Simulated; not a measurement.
# C2CuRb, a composed functional: a self-consistent calculation at fixed positions

Program: an electronic-structure code (development build), plane waves with its own PAW datasets. The cell matches entry 1536174 of the Crystallography Open Database, at 1.023 times its volume per atom.

## Input

Lengths are in Å, energies in eV and positions fractional. Keys for the starting density, mixing and convergence are left out.

```yaml
crystal:
  lattice:
    - [4.49484, 0.0, 0.0]
    - [0.0, 4.49484, 0.0]
    - [0.0, 0.0, 4.955085]
  atoms:
    - { symbol: C, position: [0.0, 0.0, 0.378] }
    - { symbol: C, position: [0.0, 0.0, 0.622] }
    - { symbol: Cu, position: [0.0, 0.0, 0.0] }
    - { symbol: Rb, position: [0.5, 0.5, 0.5] }
kpoints:
  mp_grid: { grid: [4, 4, 4], shift: [0.0, 0.0, 0.5] }
magnetization:
  spin_polarized: false
scf:
  occupations: { method: fermi_dirac }
  lower_state_search: "off"
hamiltonian:
  pseudopotentials: { kind: paw }
  xc: { exchange: r2scan, correlation: pbesol }
basis:
  ecutwfc: 500
```

## Result

- Free energy: -10424.6905 eV per cell, -2606.1726 eV per atom (its zero depends on the PAW datasets)
- Energy extrapolated to zero smearing: -10424.6905 eV per cell
- Valence electrons: 36
- k-points at the start of the run: 12
- Spin: not polarised

Electrons near each atom are the smooth valence density's integral over a sphere (radii in Å: C 1.06, Cu 1.40, Rb 1.40). The spheres may overlap, only waves up to 11 Å⁻¹ are summed, and the values aren't ionic charges.

| Atom | Electrons |
|---|---|
| C 1 | 4.41 |
| C 2 | 4.41 |
| Cu 3 | 18.91 |
| Rb 4 | 7.45 |

Long-wave Fourier components of the smooth valence density, as its integral over the cell times exp(-iG·r), in electrons:

| h k l | d, Å | Re | Im |
|---|---|---|---|
| 0 0 1 | 4.955 | 5.62 | 0.00 |
| 0 1 0 | 4.495 | 17.1 | 0.00 |
| 1 0 0 | 4.495 | 17.1 | 0.00 |
| 0 1 1 | 3.329 | 16.2 | 0.00 |
| 0 1 -1 | 3.329 | 16.2 | 0.00 |
| 1 0 1 | 3.329 | 16.2 | 0.00 |
| 1 0 -1 | 3.329 | 16.2 | 0.00 |
| 1 1 0 | 3.178 | 24.4 | 0.00 |
| 1 -1 0 | 3.178 | 24.4 | 0.00 |
| 1 1 1 | 2.675 | 7.27 | 0.00 |
| 1 1 -1 | 2.675 | 7.27 | 0.00 |
| 1 -1 1 | 2.675 | 7.27 | 0.00 |
| 1 -1 -1 | 2.675 | 7.27 | 0.00 |
| 0 0 2 | 2.478 | 16.4 | 0.00 |

This state isn't known to be the ground state.
